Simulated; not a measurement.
# Ba2Co2S4, a composed functional: a self-consistent calculation at fixed positions

Program: an electronic-structure code (development build), plane waves with its own PAW datasets. The cell matches entry 1005016 of the Crystallography Open Database, at 0.989 times its volume per atom.

## Input

Lengths are in Å, energies in eV and positions fractional. Keys for the starting density, mixing and convergence are left out.

```yaml
crystal:
  lattice:
    - [3.20849096, 3.23404412, 0.0]
    - [3.20849096, -3.23404412, 0.0]
    - [0.0, 0.0, -8.90684622]
  atoms:
    - { symbol: Ba, position: [0.25, 0.75, 0.8019] }
    - { symbol: Ba, position: [0.75, 0.25, 0.1981] }
    - { symbol: Co, position: [0.25, 0.75, 0.4068] }
    - { symbol: Co, position: [0.75, 0.25, 0.5932] }
    - { symbol: S, position: [0.25, 0.75, 0.1504] }
    - { symbol: S, position: [0.75, 0.25, 0.8496] }
    - { symbol: S, position: [0.75, 0.75, 0.5] }
    - { symbol: S, position: [0.25, 0.25, 0.5] }
kpoints:
  mp_grid: { grid: [4, 4, 2], shift: [0.0, 0.0, 0.0] }
magnetization:
  spin_polarized: false
scf:
  occupations: { method: methfessel_paxton, width: 0.2019 }
  lower_state_search: "off"
hamiltonian:
  pseudopotentials: { kind: paw }
  xc: { exchange: rpw86, correlation: lyp }
basis:
  ecutwfc: 420
```

## Result

- Free energy: -25985.9106 eV per cell, -3248.2388 eV per atom (its zero depends on the PAW datasets)
- Energy extrapolated to zero smearing: -25985.9094 eV per cell
- Valence electrons: 78
- k-points at the start of the run: 14
- Spin: not polarised

Electrons near each atom are the smooth valence density's integral over a sphere (radii in Å: Ba 1.40, Co 1.39, S 1.32). The spheres may overlap, only waves up to 11 Å⁻¹ are summed, and the values aren't ionic charges.

| Atom | Electrons |
|---|---|
| Ba 1 | 7.35 |
| Ba 2 | 7.35 |
| Co 3 | 16.63 |
| Co 4 | 16.63 |
| S 5 | 5.39 |
| S 6 | 5.39 |
| S 7 | 5.38 |
| S 8 | 5.38 |

Long-wave Fourier components of the smooth valence density, as its integral over the cell times exp(-iG·r), in electrons:

| h k l | d, Å | Re | Im |
|---|---|---|---|
| 0 0 1 | 8.907 | -26.1 | 0.00 |
| 0 0 2 | 4.453 | 7.83 | 0.00 |
| 1 0 1 | 4.056 | -12.2 | 0.00 |
| 1 0 -1 | 4.056 | 12.2 | 0.00 |
| 0 1 1 | 4.056 | 12.2 | 0.00 |
| 0 1 -1 | 4.056 | -12.2 | 0.00 |
| 1 -1 0 | 3.234 | -34.1 | 0.00 |
| 1 1 0 | 3.208 | 33.8 | 0.00 |
| 0 1 2 | 3.184 | -22.8 | 0.00 |
| 0 1 -2 | 3.184 | 22.8 | 0.00 |
| 1 0 2 | 3.184 | 22.8 | 0.00 |
| 1 0 -2 | 3.184 | -22.8 | 0.00 |
| 1 -1 1 | 3.040 | 10.2 | 0.00 |
| 1 -1 -1 | 3.040 | 10.2 | 0.00 |

This state isn't known to be the ground state.
